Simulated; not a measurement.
# La4Fe4As4O4, PBE: a self-consistent calculation at fixed positions

Program: an electronic-structure code (development build), plane waves with its own PAW datasets. The cell is a slab in vacuum. It was generated, and needn't be a real material.

## Input

Lengths are in Å, energies in eV and positions fractional. Keys for the starting density, mixing and convergence are left out.

```yaml
crystal:
  lattice:
    - [8.716455, 0.0, 0.0]
    - [0.018288, 4.050161, 0.0]
    - [0.0, 0.0, 23.13005598]
  atoms:
    - { symbol: La, position: [0.144477, 0.244988, 0.45571199] }
    - { symbol: La, position: [0.148555, 0.259332, 0.6300979] }
    - { symbol: La, position: [0.856457, 0.741543, 0.36857346] }
    - { symbol: La, position: [0.861814, 0.75179, 0.54421663] }
    - { symbol: Fe, position: [0.503179, 0.757713, 0.45530775] }
    - { symbol: Fe, position: [0.510098, 0.745277, 0.63171347] }
    - { symbol: Fe, position: [0.499257, 0.256709, 0.36789147] }
    - { symbol: Fe, position: [0.505774, 0.259174, 0.54438766] }
    - { symbol: As, position: [0.656835, 0.247242, 0.45596641] }
    - { symbol: As, position: [0.657679, 0.256363, 0.63251278] }
    - { symbol: As, position: [0.346571, 0.744545, 0.36748722] }
    - { symbol: As, position: [0.353991, 0.752195, 0.54286961] }
    - { symbol: O, position: [0.001036, 0.760363, 0.45600034] }
    - { symbol: O, position: [0.006203, 0.756784, 0.63079614] }
    - { symbol: O, position: [0.001128, 0.248872, 0.36923001] }
    - { symbol: O, position: [0.004219, 0.247436, 0.54288445] }
kpoints:
  mp_grid: { grid: [2, 5, 1], shift: [0.5, 0.5, 0.0] }
magnetization:
  spin_polarized: false
scf:
  occupations: { method: fermi_dirac }
  lower_state_search: "off"
hamiltonian:
  pseudopotentials: { kind: paw }
  xc: pbe
efield:
  axis: 3
  dipole_correction: true
  amplitude: 0.281
basis:
  ecutwfc: 420
```

## Result

- Free energy: -64628.8020 eV per cell, -4039.3001 eV per atom (its zero depends on the PAW datasets)
- Energy extrapolated to zero smearing: -64628.5624 eV per cell
- Valence electrons: 192
- k-points at the start of the run: 5
- Spin: not polarised

Electrons near each atom are the smooth valence density's integral over a sphere (radii in Å: La 1.40, Fe 1.40, As 1.40, O 0.95). The spheres may overlap, only waves up to 11 Å⁻¹ are summed, and the values aren't ionic charges.

| Atom | Electrons |
|---|---|
| La 1 | 8.29 |
| La 2 | 8.21 |
| La 3 | 8.21 |
| La 4 | 8.28 |
| Fe 5 | 15.73 |
| Fe 6 | 15.50 |
| Fe 7 | 15.47 |
| Fe 8 | 15.74 |
| As 9 | 14.27 |
| As 10 | 14.10 |
| As 11 | 14.07 |
| As 12 | 14.28 |
| O 13 | 5.70 |
| O 14 | 5.62 |
| O 15 | 5.62 |
| O 16 | 5.71 |

Long-wave Fourier components of the smooth valence density, as the integral over the cell of the density times exp(-iG·r), in electrons:

| h k l | d, Å | Re | Im |
|---|---|---|---|
| 0 0 1 | 23.130 | -156 | -0.37 |
| 0 0 2 | 11.565 | 70.9 | 0.35 |
| 1 0 0 | 8.716 | -46.7 | 1.66 |
| 1 0 1 | 8.156 | 32.6 | -1.31 |
| 1 0 -1 | 8.156 | 43.1 | -1.34 |
| 0 0 3 | 7.710 | 10.1 | -0.05 |
| 1 0 2 | 6.961 | -11.6 | 0.62 |
| 1 0 -2 | 6.961 | -22.5 | 0.49 |
| 0 0 4 | 5.782 | -44.6 | -0.16 |
| 1 0 3 | 5.775 | -2.09 | -0.09 |
| 1 0 -3 | 5.775 | -4.05 | 0.37 |
| 1 0 4 | 4.819 | 0.78 | -0.02 |
| 1 0 -4 | 4.819 | 22.8 | -0.83 |
| 0 0 5 | 4.626 | 27.6 | 0.10 |

This state isn't known to be the ground state. Spin polarisation was switched off, and a magnetic state may lie much lower.
